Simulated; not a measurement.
# Au3Y3In3, a composed functional: a self-consistent calculation at fixed positions

Program: an electronic-structure code (development build), plane waves with its own PAW datasets. The cell is a slab in vacuum. It was generated, and needn't be a real material.

## Input

Lengths are in Å, energies in eV and positions fractional. Keys for the starting density, mixing and convergence are left out.

```yaml
crystal:
  lattice:
    - [7.13152, 0.0, 0.0]
    - [3.04177, 6.697835, 0.0]
    - [0.0, 0.0, 19.13546385]
  atoms:
    - { symbol: Au, position: [0.324915, 0.32979, 0.45785284] }
    - { symbol: Au, position: [0.649804, 0.663676, 0.44512469] }
    - { symbol: "Y", position: [0.585566, 0.389867, 0.55410058] }
    - { symbol: "Y", position: [0.413116, 0.005058, 0.54957691] }
    - { symbol: "Y", position: [0.004967, 0.587394, 0.55482771] }
    - { symbol: Au, position: [0.992018, 0.990177, 0.55579859] }
    - { symbol: In, position: [0.229273, 0.755872, 0.44420141] }
    - { symbol: In, position: [0.754992, 0.989466, 0.44992575] }
    - { symbol: In, position: [0.988801, 0.230679, 0.44725111] }
kpoints:
  mp_grid: { grid: [3, 3, 1], shift: [0.0, 0.0, 0.0] }
magnetization:
  spin_polarized: false
scf:
  occupations: { method: fermi_dirac, width: 0.0207 }
  lower_state_search: "off"
hamiltonian:
  pseudopotentials: { kind: paw }
  xc: { exchange: { pbe: 0.26, rpw86: 0.74 }, correlation: pbe }
efield:
  axis: 3
  dipole_correction: true
  amplitude: -0.254
basis:
  ecutwfc: 420
```

## Result

- Free energy: -68155.8439 eV per cell, -7572.8715 eV per atom (its zero depends on the PAW datasets)
- Energy extrapolated to zero smearing: -68155.8313 eV per cell
- Valence electrons: 129
- k-points at the start of the run: 5
- Spin: not polarised

Electrons near each atom are the smooth valence density's integral over a sphere (radii in Å: Au 1.40, Y 1.40, In 1.40). The spheres may overlap, only waves up to 11 Å⁻¹ are summed, and the values aren't ionic charges.

| Atom | Electrons |
|---|---|
| Au 1 | 17.91 |
| Au 2 | 17.80 |
| Y 3 | 8.82 |
| Y 4 | 8.84 |
| Y 5 | 8.80 |
| Au 6 | 17.94 |
| In 7 | 11.47 |
| In 8 | 11.56 |
| In 9 | 11.50 |

Long-wave Fourier components of the smooth valence density, as its integral over the cell times exp(-iG·r), in electrons:

| h k l | d, Å | Re | Im |
|---|---|---|---|
| 0 0 1 | 19.136 | -120 | -6.78 |
| 0 0 2 | 9.568 | 95.7 | 13.0 |
| 0 1 0 | 6.698 | 7.56 | 0.15 |
| 1 0 0 | 6.493 | 5.95 | -0.06 |
| 0 0 3 | 6.378 | -62.1 | -17.9 |
| 0 1 1 | 6.322 | -5.47 | 5.06 |
| 0 1 -1 | 6.322 | -8.54 | -4.51 |
| 1 0 1 | 6.149 | -4.98 | 5.43 |
| 1 0 -1 | 6.149 | -5.59 | -4.82 |
| 1 1 0 | 6.087 | 7.22 | 3.39 |
| 1 1 1 | 5.800 | -9.12 | 0.73 |
| 1 1 -1 | 5.800 | -3.63 | -7.66 |
| 0 1 2 | 5.487 | 2.89 | -10.3 |
| 0 1 -2 | 5.487 | 7.99 | 7.40 |

This state isn't known to be the ground state.
